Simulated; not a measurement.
# Mn2F4, r2SCAN with spin-orbit coupling: a self-consistent calculation at fixed positions

Program: an electronic-structure code (development build), plane waves with its own PAW datasets. The cell is a known structure type with other elements put in, at an estimated volume. It was generated, and needn't be a real material.

## Input

Lengths are in Å, energies in eV and positions fractional. Keys for the starting density, mixing and convergence are left out.

```yaml
crystal:
  lattice:
    - [4.742503, 0.0, 0.0]
    - [0.0, 4.742503, 0.0]
    - [0.0, 0.0, 3.144537]
  atoms:
    - { symbol: Mn, position: [0.0, 0.0, 0.0], spin: 4.5, spin_axis: [0.0, 0.0, 1.0] }
    - { symbol: Mn, position: [0.5, 0.5, 0.5], spin: -4.5, spin_axis: [0.0, 0.0, 1.0] }
    - { symbol: F, position: [0.302, 0.302, 0.0] }
    - { symbol: F, position: [0.198, 0.802, 0.5] }
    - { symbol: F, position: [0.698, 0.698, 0.0] }
    - { symbol: F, position: [0.802, 0.198, 0.5] }
kpoints:
  mp_grid: { grid: [4, 4, 6], shift: [0.5, 0.5, 0.5] }
magnetization:
  noncollinear: true
  spin_orbit: true
scf:
  occupations: { method: fermi_dirac }
hamiltonian:
  pseudopotentials: { kind: paw_fr }
  xc: r2scan
basis:
  ecutwfc: 500
```

## Result

- Free energy: -11050.1001 eV per cell, -1841.6833 eV per atom (its zero depends on the PAW datasets)
- Energy extrapolated to zero smearing: -11050.1001 eV per cell
- Valence electrons: 58
- k-points at the start of the run: 9
- Spin: spinor wavefunctions
- Total spin moment of the cell: about (0.0, 0.0, 0.0) μB

Electrons near each atom are the smooth valence density's integral over a sphere (radii in Å: Mn 1.40, F 0.96). The spheres may overlap, only waves up to 11 Å⁻¹ are summed, and the values aren't ionic charges. The spin moments are the program's own, under a smooth weight round each atom that overlaps its neighbours', so an atom can show some of a neighbour's spin and they needn't add up to the total.

| Atom | Electrons | Spin moment (x, y, z), μB |
|---|---|---|
| Mn 1 | 14.44 | 0.00, 0.00, 4.29 |
| Mn 2 | 14.44 | 0.00, 0.00, -4.29 |
| F 3 | 6.80 | 0.00, 0.00, -0.16 |
| F 4 | 6.80 | 0.00, 0.00, 0.16 |
| F 5 | 6.80 | 0.00, 0.00, -0.16 |
| F 6 | 6.80 | 0.00, 0.00, 0.16 |

Long-wave Fourier components of the smooth valence density, as its integral over the cell times exp(-iG·r), in electrons:

| h k l | d, Å | Re | Im |
|---|---|---|---|
| 1 1 0 | 3.353 | 24.2 | 0.00 |
| 1 -1 0 | 3.353 | 24.2 | 0.00 |
| 0 1 1 | 2.621 | 12.5 | 0.00 |
| 0 1 -1 | 2.621 | 12.5 | 0.00 |
| 1 0 1 | 2.621 | 12.5 | 0.00 |
| 1 0 -1 | 2.621 | 12.5 | 0.00 |
| 0 2 0 | 2.371 | 2.84 | 0.00 |
| 2 0 0 | 2.371 | 2.84 | 0.00 |
| 1 1 1 | 2.294 | -16.5 | 0.00 |
| 1 1 -1 | 2.294 | -16.5 | 0.00 |
| 1 -1 1 | 2.294 | 16.5 | 0.00 |
| 1 -1 -1 | 2.294 | 16.5 | 0.00 |
| 1 2 0 | 2.121 | 9.85 | 0.00 |
| 1 -2 0 | 2.121 | -9.85 | 0.00 |

This state isn't known to be the ground state.
